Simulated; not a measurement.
# ErMg, PBE: a self-consistent calculation at fixed positions

Program: an electronic-structure code (development build), plane waves with its own PAW datasets. The cell matches entry 1524576 of the Crystallography Open Database, at 0.992 times its volume per atom.

## Input

Lengths are in Å, energies in eV and positions fractional. Keys for the starting density, mixing and convergence are left out.

```yaml
crystal:
  lattice:
    - [3.745284, 0.0, 0.0]
    - [0.0, 3.745284, 0.0]
    - [0.0, 0.0, 3.745284]
  atoms:
    - { symbol: Er, position: [0.0, 0.0, 0.0] }
    - { symbol: Mg, position: [0.5, 0.5, 0.5] }
kpoints:
  mp_grid: { grid: [5, 5, 5], shift: [0.5, 0.5, 0.5] }
magnetization:
  spin_polarized: false
scf:
  occupations: { method: fermi_dirac }
  lower_state_search: "off"
hamiltonian:
  pseudopotentials: { kind: paw }
  xc: pbe
basis:
  ecutwfc: 420
```

## Result

- Free energy: -14010.0871 eV per cell, -7005.0435 eV per atom (its zero depends on the PAW datasets)
- Energy extrapolated to zero smearing: -14009.8094 eV per cell
- Valence electrons: 32
- k-points at the start of the run: 10
- Spin: not polarised

Electrons near each atom are the smooth valence density's integral over a sphere (radii in Å: Er 1.40, Mg 1.40). The spheres may overlap, only waves up to 11 Å⁻¹ are summed, and the values aren't ionic charges.

| Atom | Electrons |
|---|---|
| Er 1 | 20.01 |
| Mg 2 | 8.99 |

Long-wave Fourier components of the smooth valence density, as its integral over the cell times exp(-iG·r), in electrons:

| h k l | d, Å | Re | Im |
|---|---|---|---|
| 0 0 1 | 3.745 | 8.64 | 0.00 |
| 0 1 0 | 3.745 | 8.64 | 0.00 |
| 1 0 0 | 3.745 | 8.64 | 0.00 |
| 0 1 1 | 2.648 | 20.0 | 0.00 |
| 0 1 -1 | 2.648 | 20.0 | 0.00 |
| 1 0 1 | 2.648 | 20.0 | 0.00 |
| 1 0 -1 | 2.648 | 20.0 | 0.00 |
| 1 1 0 | 2.648 | 20.0 | 0.00 |
| 1 -1 0 | 2.648 | 20.0 | 0.00 |
| 1 1 1 | 2.162 | 5.29 | 0.00 |
| 1 1 -1 | 2.162 | 5.29 | 0.00 |
| 1 -1 1 | 2.162 | 5.29 | 0.00 |
| 1 -1 -1 | 2.162 | 5.29 | 0.00 |
| 0 0 2 | 1.873 | 15.1 | 0.00 |

This state isn't known to be the ground state.
